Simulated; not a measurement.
# NaTi, PBE0: a self-consistent calculation at fixed positions

Program: an electronic-structure code (development build), plane waves with its own PAW datasets. The cell is a known structure type with other elements put in, at an estimated volume. It was generated, and needn't be a real material.

## Input

Lengths are in Å, energies in eV and positions fractional. Keys for the starting density, mixing and convergence are left out.

```yaml
crystal:
  lattice:
    - [0.0, 2.70718354, 2.70718354]
    - [2.70718354, 0.0, 2.70718354]
    - [2.70718354, 2.70718354, 0.0]
  atoms:
    - { symbol: Na, position: [0.0, 0.0, 0.0], spin: 0.0 }
    - { symbol: Ti, position: [0.5, 0.5, 0.5], spin: 1.0 }
kpoints:
  mp_grid: { grid: [6, 6, 6], shift: [0, 0, 0] }
magnetization:
  spin_polarized: true
scf:
  occupations: { method: fermi_dirac, width: 0.0104 }
hamiltonian:
  pseudopotentials: { kind: paw }
  xc: pbe0
basis:
  ecutwfc: 420
```

## Result

- Free energy: -3982.9356 eV per cell, -1991.4678 eV per atom (its zero depends on the PAW datasets)
- Energy extrapolated to zero smearing: -3982.9354 eV per cell
- Valence electrons: 21
- k-points at the start of the run: 16
- Spin: collinear
- Total spin moment of the cell: about 2.8 μB

Electrons near each atom are the smooth valence density's integral over a sphere (radii in Å: Na 1.40, Ti 1.40). The spheres may overlap, only waves up to 11 Å⁻¹ are summed, and the values aren't ionic charges. The spin moments are the program's own, from other spheres that don't overlap.

| Atom | Electrons | Spin moment, μB |
|---|---|---|
| Na 1 | 8.71 | 0.14 |
| Ti 2 | 10.63 | 1.83 |

Long-wave Fourier components of the smooth valence density, as its integral over the cell times exp(-iG·r), in electrons:

| h k l | d, Å | Re | Im |
|---|---|---|---|
| 0 1 0 | 3.126 | -0.74 | 0.00 |
| 1 0 0 | 3.126 | -0.75 | 0.00 |
| 1 1 1 | 3.126 | -0.75 | 0.00 |
| 0 0 1 | 3.126 | -0.75 | 0.00 |
| 0 1 1 | 2.707 | 13.0 | 0.00 |
| 1 0 1 | 2.707 | 13.0 | 0.00 |
| 1 1 0 | 2.707 | 13.0 | 0.00 |
| 1 -1 0 | 1.914 | 9.83 | 0.00 |
| 1 2 1 | 1.914 | 9.83 | 0.00 |
| 2 1 1 | 1.914 | 9.83 | 0.00 |
| 0 1 -1 | 1.914 | 9.83 | 0.00 |
| 1 0 -1 | 1.914 | 9.83 | 0.00 |
| 1 1 2 | 1.914 | 9.83 | 0.00 |
| 0 2 1 | 1.633 | 0.76 | 0.00 |

A later search on this cell and these settings reached a state 10 meV per atom lower, so the state above isn't the ground state.
